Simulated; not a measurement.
# Cd2Sb2Ca, PBE with spin-orbit coupling: a self-consistent calculation at fixed positions

Program: an electronic-structure code (development build), plane waves with its own PAW datasets. The cell is strained, with displaced atoms. It was generated, and needn't be a real material.

## Input

Lengths are in Å, energies in eV and positions fractional. Keys for the starting density, mixing and convergence are left out.

```yaml
crystal:
  lattice:
    - [2.374735, 3.930465, -0.06526]
    - [-2.266608, 3.868038, -0.094954]
    - [0.048523, -0.151155, 7.489271]
  atoms:
    - { symbol: Cd, position: [0.338387, 0.328513, 0.611821] }
    - { symbol: Cd, position: [0.674032, 0.64338, 0.407597] }
    - { symbol: Sb, position: [0.419218, 0.352785, 0.286733] }
    - { symbol: Sb, position: [0.53157, 0.821243, 0.753326] }
    - { symbol: Ca, position: [0.951715, 0.015535, 0.998919] }
kpoints:
  mp_grid: { grid: [5, 5, 3], shift: [0.0, 0.0, 0.5] }
magnetization:
  noncollinear: true
  spin_orbit: true
scf:
  occupations: { method: fermi_dirac, width: 0.013 }
hamiltonian:
  pseudopotentials: { kind: paw_fr }
  xc: pbe
basis:
  ecutwfc: 420
```

## Result

- Free energy: -31303.2908 eV per cell, -6260.6582 eV per atom (its zero depends on the PAW datasets)
- Energy extrapolated to zero smearing: -31303.2908 eV per cell
- Valence electrons: 80
- k-points at the start of the run: 38
- Spin: spinor wavefunctions, with every site's spin moment under 0.01 μB

Electrons near each atom are the smooth valence density's integral over a sphere (radii in Å: Cd 1.40, Sb 1.40, Ca 1.40). The spheres may overlap, only waves up to 11 Å⁻¹ are summed, and the values aren't ionic charges.

| Atom | Electrons |
|---|---|
| Cd 1 | 19.16 |
| Cd 2 | 19.09 |
| Sb 3 | 13.56 |
| Sb 4 | 13.52 |
| Ca 5 | 8.41 |

Long-wave Fourier components of the smooth valence density, as its integral over the cell times exp(-iG·r), in electrons:

| h k l | d, Å | Re | Im |
|---|---|---|---|
| 0 0 1 | 7.484 | -23.7 | 2.24 |
| 1 0 0 | 4.036 | -29.4 | -0.52 |
| 0 1 0 | 3.939 | -12.1 | -0.99 |
| 1 1 0 | 3.896 | -12.6 | 2.78 |
| 0 0 2 | 3.742 | -4.84 | 4.18 |
| 1 0 -1 | 3.566 | 10.9 | 4.23 |
| 1 0 1 | 3.539 | 28.0 | -0.89 |
| 0 1 -1 | 3.533 | 23.0 | -9.19 |
| 1 1 -1 | 3.515 | 14.2 | 9.19 |
| 0 1 1 | 3.440 | 18.3 | 12.4 |
| 1 1 1 | 3.399 | 18.0 | -8.27 |
| 0 1 -2 | 2.758 | 19.4 | 3.36 |
| 1 0 -2 | 2.757 | 35.2 | 8.43 |
| 1 1 -2 | 2.756 | -12.1 | -4.31 |

This state isn't known to be the ground state.
